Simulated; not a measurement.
# Gd2MnO4, LDA +U: a self-consistent calculation at fixed positions

Program: an electronic-structure code (development build), plane waves with its own PAW datasets. The cell is a known structure type with other elements put in, then strained and with its atoms displaced. It was generated, and needn't be a real material.

## Input

Lengths are in Å, energies in eV and positions fractional. Keys for the starting density, mixing and convergence are left out.

```yaml
crystal:
  lattice:
    - [-0.007455, 3.765643, 0.013114]
    - [3.766752, -0.007455, 0.000699]
    - [1.878495, 1.857458, -6.201284]
  atoms:
    - { symbol: Gd, position: [0.389211, 0.422366, 0.254829], spin: 7.0 }
    - { symbol: Gd, position: [0.637971, 0.667811, 0.737067], spin: -7.0 }
    - { symbol: Mn, position: [0.08537, 0.00772, 0.970378], spin: 4.5 }
    - { symbol: O, position: [0.573541, 0.952113, 0.011678] }
    - { symbol: O, position: [0.024336, 0.529244, 0.000893] }
    - { symbol: O, position: [0.150084, 0.14594, 0.695029] }
    - { symbol: O, position: [0.740273, 0.878008, 0.342803] }
kpoints:
  mp_grid: { grid: [5, 5, 3], shift: [0.0, 0.0, 0.0] }
magnetization:
  spin_polarized: true
scf:
  occupations: { method: fermi_dirac, width: 0.1054 }
hamiltonian:
  pseudopotentials: { kind: paw }
  xc: lda
  hubbard:
    projectors: all-electron-ortho-atomic
    sites:
      - { species: Gd, l: f, u_eff: 5.11 }
      - { species: Mn, l: d, u_eff: 5.75 }
      - { species: O, l: p, u_eff: 0.0 }
    v: [{ species: [Gd, O], l: [f, p], v: 0.35, r_cut: 2.602 }]
basis:
  ecutwfc: 420
```

## Result

- Free energy: -24319.0120 eV per cell, -3474.1446 eV per atom (its zero depends on the PAW datasets)
- Energy extrapolated to zero smearing: -24318.9883 eV per cell
- Valence electrons: 75
- k-points at the start of the run: 38
- Spin: collinear
- Total spin moment of the cell: about 4.7 μB

Electrons near each atom are the smooth valence density's integral over a sphere (radii in Å: Gd 1.40, Mn 1.40, O 0.95). The spheres may overlap, only waves up to 11 Å⁻¹ are summed, and the values aren't ionic charges. The spin moments are the program's own, from other spheres that don't overlap.

| Atom | Electrons | Spin moment, μB |
|---|---|---|
| Gd 1 | 15.76 | 6.81 |
| Gd 2 | 15.72 | -6.85 |
| Mn 3 | 16.43 | 3.39 |
| O 4 | 5.85 | 0.06 |
| O 5 | 5.84 | 0.04 |
| O 6 | 5.72 | 0.06 |
| O 7 | 5.57 | 0.04 |

Long-wave Fourier components of the smooth valence density, as its integral over the cell times exp(-iG·r), in electrons:

| h k l | d, Å | Re | Im |
|---|---|---|---|
| 0 0 1 | 6.208 | 17.8 | 2.58 |
| 1 0 0 | 3.611 | -4.08 | -1.98 |
| 0 1 0 | 3.605 | 1.47 | 6.16 |
| 0 1 1 | 3.604 | -0.31 | 6.90 |
| 1 0 1 | 3.596 | 2.69 | 0.40 |
| 0 0 2 | 3.104 | -7.56 | 3.34 |
| 1 0 -1 | 2.795 | 14.6 | -11.0 |
| 0 1 -1 | 2.786 | 14.7 | -4.66 |
| 0 1 2 | 2.785 | 16.3 | 3.76 |
| 1 0 2 | 2.776 | 17.6 | -1.30 |
| 1 -1 0 | 2.668 | 26.5 | 4.99 |
| 1 1 1 | 2.658 | 26.5 | -6.41 |
| 1 -1 -1 | 2.456 | -6.14 | -6.62 |
| 1 1 0 | 2.448 | -3.57 | -4.35 |

This state isn't known to be the ground state.
